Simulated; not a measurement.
# Se3, Hartree-Fock: a self-consistent calculation at fixed positions

Program: an electronic-structure code (development build), plane waves with its own PAW datasets. The cell is strained, with displaced atoms. It was generated, and needn't be a real material.

## Input

Lengths are in Å, energies in eV and positions fractional. Keys for the starting density, mixing and convergence are left out.

```yaml
crystal:
  lattice:
    - [2.178749, 3.764641, -0.014543]
    - [-2.165028, 3.756718, 0.020938]
    - [-0.040255, 0.004188, 4.958672]
  atoms:
    - { symbol: Se, position: [0.230012, 0.781282, 0.326223] }
    - { symbol: Se, position: [0.002302, 0.213043, 0.675653] }
    - { symbol: Se, position: [0.778922, 0.994535, 0.99078] }
kpoints:
  mp_grid: { grid: [3, 3, 3], shift: [0, 0, 0] }
magnetization:
  spin_polarized: false
scf:
  occupations: { method: fermi_dirac }
hamiltonian:
  pseudopotentials: { kind: paw }
  xc: hf
basis:
  ecutwfc: 420
```

## Result

The hybrid ran on the mesh above. Its free energy and density were then corrected to a 5×5×4 mesh, by adding the change that a PBE run showed between the two meshes.

- Free energy: -16288.1812 eV per cell, -5429.3937 eV per atom (its zero depends on the PAW datasets)
- Valence electrons: 48
- k-points at the start of the run: 14
- Spin: not polarised

Electrons near each atom are the smooth valence density's integral over a sphere (radii in Å: Se 1.40). The spheres may overlap, only waves up to 11 Å⁻¹ are summed, and the values aren't ionic charges.

| Atom | Electrons |
|---|---|
| Se 1 | 14.98 |
| Se 2 | 15.04 |
| Se 3 | 15.06 |

Long-wave Fourier components of the smooth valence density, as its integral over the cell times exp(-iG·r), in electrons:

| h k l | d, Å | Re | Im |
|---|---|---|---|
| 0 0 1 | 4.958 | 1.17 | 0.85 |
| 1 0 0 | 3.767 | 15.9 | -0.30 |
| 1 1 0 | 3.761 | 16.5 | -0.71 |
| 0 1 0 | 3.755 | 17.3 | 0.50 |
| 1 0 -1 | 3.019 | 6.42 | 6.97 |
| 0 1 1 | 3.015 | 27.6 | 1.18 |
| 1 1 1 | 2.999 | 3.63 | 8.28 |
| 1 1 -1 | 2.994 | -12.6 | 23.2 |
| 1 0 1 | 2.981 | -13.5 | 24.1 |
| 0 1 -1 | 2.972 | -9.85 | -0.74 |
| 0 0 2 | 2.479 | -1.67 | 1.24 |
| 2 1 0 | 2.175 | -5.86 | -13.7 |
| 1 -1 0 | 2.172 | -4.20 | 13.4 |
| 1 2 0 | 2.168 | -4.46 | 12.5 |

This state isn't known to be the ground state.
